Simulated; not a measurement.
# Be2O2, PBE: a self-consistent calculation at fixed positions

Program: an electronic-structure code (development build), plane waves with its own PAW datasets. The cell is strained, with displaced atoms. It was generated, and needn't be a real material.

## Input

Lengths are in Å, energies in eV and positions fractional. Keys for the starting density, mixing and convergence are left out.

```yaml
crystal:
  lattice:
    - [2.736539, -0.00047, -0.021197]
    - [-1.368677, 2.383921, -0.003635]
    - [-0.0344, -0.026672, 4.512806]
  atoms:
    - { symbol: Be, position: [0.35708, 0.668059, 0.986993] }
    - { symbol: Be, position: [0.764555, 0.433283, 0.491571] }
    - { symbol: O, position: [0.330381, 0.635567, 0.379138] }
    - { symbol: O, position: [0.706878, 0.347528, 0.857448] }
kpoints:
  mp_grid: { grid: [7, 7, 4], shift: [0.0, 0.0, 0.5] }
magnetization:
  spin_polarized: false
scf:
  occupations: { method: fermi_dirac }
  lower_state_search: "off"
hamiltonian:
  pseudopotentials: { kind: paw }
  xc: pbe
basis:
  ecutwfc: 420
```

## Result

- Free energy: -1325.8834 eV per cell, -331.4709 eV per atom (its zero depends on the PAW datasets)
- Energy extrapolated to zero smearing: -1325.8834 eV per cell
- Valence electrons: 16
- k-points at the start of the run: 98
- Spin: not polarised

Electrons near each atom are the smooth valence density's integral over a sphere (radii in Å: Be 1.31, O 0.95). The spheres may overlap, only waves up to 11 Å⁻¹ are summed, and the values aren't ionic charges.

| Atom | Electrons |
|---|---|
| Be 1 | 3.70 |
| Be 2 | 4.61 |
| O 3 | 5.92 |
| O 4 | 5.89 |

Long-wave Fourier components of the smooth valence density, as the integral over the cell of the density times exp(-iG·r), in electrons:

| h k l | d, Å | Re | Im |
|---|---|---|---|
| 0 0 1 | 4.512 | -0.56 | 0.52 |
| 0 1 0 | 2.384 | -5.10 | -0.15 |
| 1 -1 0 | 2.374 | -3.92 | 0.66 |
| 1 0 0 | 2.373 | -2.94 | 0.36 |
| 0 0 2 | 2.256 | -0.20 | 7.17 |
| 0 1 -1 | 2.118 | -3.35 | -3.36 |
| 1 0 -1 | 2.117 | 5.00 | 3.49 |
| 1 -1 -1 | 2.107 | -4.59 | -2.75 |
| 0 1 1 | 2.097 | 4.25 | -3.28 |
| 1 -1 1 | 2.094 | 3.62 | -4.45 |
| 1 0 1 | 2.084 | -3.90 | 4.20 |
| 1 0 -2 | 1.651 | 0.21 | 1.02 |
| 0 1 -2 | 1.648 | 0.08 | 3.21 |
| 1 -1 -2 | 1.641 | 0.67 | 2.58 |

This state isn't known to be the ground state.
